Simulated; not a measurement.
# P2Ir2Ba, PBEsol: a self-consistent calculation at fixed positions

Program: an electronic-structure code (development build), plane waves with its own PAW datasets. The cell is strained, with displaced atoms. It was generated, and needn't be a real material.

## Input

Lengths are in Å, energies in eV and positions fractional. Keys for the starting density, mixing and convergence are left out.

```yaml
crystal:
  lattice:
    - [0.003088, 3.800923, -0.027171]
    - [3.787154, 0.003088, -0.019356]
    - [1.925955, 1.945288, -6.163765]
  atoms:
    - { symbol: P, position: [0.39721, 0.398862, 0.284841] }
    - { symbol: P, position: [0.695319, 0.661217, 0.688666] }
    - { symbol: Ir, position: [0.741808, 0.23737, 0.495101] }
    - { symbol: Ir, position: [0.230234, 0.670959, 0.48231] }
    - { symbol: Ba, position: [0.996169, 0.006484, 0.989326] }
kpoints:
  mp_grid: { grid: [5, 5, 3], shift: [0.0, 0.0, 0.5] }
magnetization:
  spin_polarized: false
scf:
  occupations: { method: fermi_dirac }
  lower_state_search: "off"
hamiltonian:
  pseudopotentials: { kind: paw }
  xc: pbesol
basis:
  ecutwfc: 420
```

## Result

- Free energy: -30941.2130 eV per cell, -6188.2426 eV per atom (its zero depends on the PAW datasets)
- Energy extrapolated to zero smearing: -30941.1715 eV per cell
- Valence electrons: 54
- k-points at the start of the run: 38
- Spin: not polarised

Electrons near each atom are the smooth valence density's integral over a sphere (radii in Å: P 1.39, Ir 1.40, Ba 1.40). The spheres may overlap, only waves up to 11 Å⁻¹ are summed, and the values aren't ionic charges.

| Atom | Electrons |
|---|---|
| P 1 | 6.47 |
| P 2 | 5.79 |
| Ir 3 | 16.81 |
| Ir 4 | 17.13 |
| Ba 5 | 7.48 |

Long-wave Fourier components of the smooth valence density, as its integral over the cell times exp(-iG·r), in electrons:

| h k l | d, Å | Re | Im |
|---|---|---|---|
| 0 0 1 | 6.140 | -24.4 | -1.80 |
| 1 0 1 | 3.645 | -0.08 | 0.79 |
| 0 1 1 | 3.629 | 7.58 | 2.40 |
| 1 0 0 | 3.616 | 2.61 | 1.01 |
| 0 1 0 | 3.609 | -3.41 | -0.94 |
| 0 0 2 | 3.070 | 20.4 | 2.84 |
| 1 0 2 | 2.805 | 7.88 | 0.58 |
| 0 1 2 | 2.794 | 0.94 | -2.05 |
| 0 1 -1 | 2.766 | 8.36 | -0.37 |
| 1 0 -1 | 2.766 | 5.47 | -1.11 |
| 1 1 1 | 2.685 | -10.1 | -8.43 |
| 1 -1 0 | 2.681 | -11.7 | 3.39 |
| 1 1 2 | 2.475 | 14.5 | 8.17 |
| 1 -1 1 | 2.459 | 17.4 | -1.77 |

This state isn't known to be the ground state.
